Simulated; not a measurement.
# F6Rb3Yb, r2SCAN +U: a self-consistent calculation at fixed positions

Program: an electronic-structure code (development build), plane waves with its own PAW datasets. The cell is a known structure type with other elements put in, at an estimated volume. It was generated, and needn't be a real material.

## Input

Lengths are in Å, energies in eV and positions fractional. Keys for the starting density, mixing and convergence are left out.

```yaml
crystal:
  lattice:
    - [0.0, 6.51733331, 0.0]
    - [6.51733331, 0.0, 0.0]
    - [3.25866716, 3.25866716, -4.67656]
  atoms:
    - { symbol: F, position: [0.21, 0.21, 0.58] }
    - { symbol: F, position: [0.79, 0.79, 0.42] }
    - { symbol: Rb, position: [0.75, 0.25, 0.5] }
    - { symbol: Rb, position: [0.25, 0.75, 0.5] }
    - { symbol: Rb, position: [0.5, 0.5, 0.0] }
    - { symbol: F, position: [0.0, 0.29, 0.0] }
    - { symbol: F, position: [0.29, 0.0, 0.0] }
    - { symbol: F, position: [0.0, 0.71, 0.0] }
    - { symbol: F, position: [0.71, 0.0, 0.0] }
    - { symbol: Yb, position: [0.0, 0.0, 0.0] }
kpoints:
  mp_grid: { grid: [4, 4, 4], shift: [0.0, 0.0, 0.0] }
magnetization:
  spin_polarized: true
scf:
  occupations: { method: fermi_dirac, width: 0.083 }
hamiltonian:
  pseudopotentials: { kind: paw }
  xc: r2scan
  hubbard:
    projectors: all-electron-ortho-atomic
    sites: [{ species: Yb, l: f, u_eff: 4.64 }]
basis:
  ecutwfc: 500
```

## Result

- Free energy: -28511.1434 eV per cell, -2851.1143 eV per atom (its zero depends on the PAW datasets)
- Energy extrapolated to zero smearing: -28511.1434 eV per cell
- Valence electrons: 93
- k-points at the start of the run: 36 (the crystal's symmetry wasn't imposed)
- Spin: collinear
- Total spin moment of the cell: about 1.0 μB

Electrons near each atom are the smooth valence density's integral over a sphere (radii in Å: F 0.96, Rb 1.40, Yb 1.40). The spheres may overlap, only waves up to 11 Å⁻¹ are summed, and the values aren't ionic charges. The spin moments are the program's own, from other spheres that don't overlap.

| Atom | Electrons | Spin moment, μB |
|---|---|---|
| F 1 | 6.80 | 0.00 |
| F 2 | 6.80 | 0.00 |
| Rb 3 | 7.48 | 0.00 |
| Rb 4 | 7.48 | 0.00 |
| Rb 5 | 7.45 | 0.00 |
| F 6 | 6.85 | 0.00 |
| F 7 | 6.85 | 0.00 |
| F 8 | 6.85 | 0.00 |
| F 9 | 6.85 | 0.00 |
| Yb 10 | 23.71 | 0.96 |

Eigenvalues of the Hubbard occupation matrices (spin up; spin down):

- Yb 10 4f: 1.00 1.00 1.00 1.00 1.00 1.00 1.00; 0.03 1.00 1.00 1.00 1.00 1.00 1.00

Long-wave Fourier components of the smooth valence density, as its integral over the cell times exp(-iG·r), in electrons:

| h k l | d, Å | Re | Im |
|---|---|---|---|
| 0 1 1 | 5.347 | 27.3 | 0.00 |
| 1 0 1 | 5.347 | 27.3 | 0.00 |
| 0 1 0 | 5.347 | 27.3 | 0.00 |
| 1 0 0 | 5.347 | 27.3 | 0.00 |
| 0 0 1 | 4.677 | 28.3 | 0.00 |
| 1 -1 0 | 4.609 | 20.0 | 0.00 |
| 1 1 1 | 4.609 | 20.0 | 0.00 |
| 1 1 2 | 3.283 | 15.1 | 0.00 |
| 1 -1 1 | 3.283 | 15.1 | 0.00 |
| 1 -1 -1 | 3.283 | 15.1 | 0.00 |
| 1 1 0 | 3.283 | 15.1 | 0.00 |
| 0 2 1 | 3.259 | 44.2 | 0.00 |
| 2 0 1 | 3.259 | 44.2 | 0.00 |
| 0 1 2 | 2.812 | 12.7 | 0.00 |

This state isn't known to be the ground state.
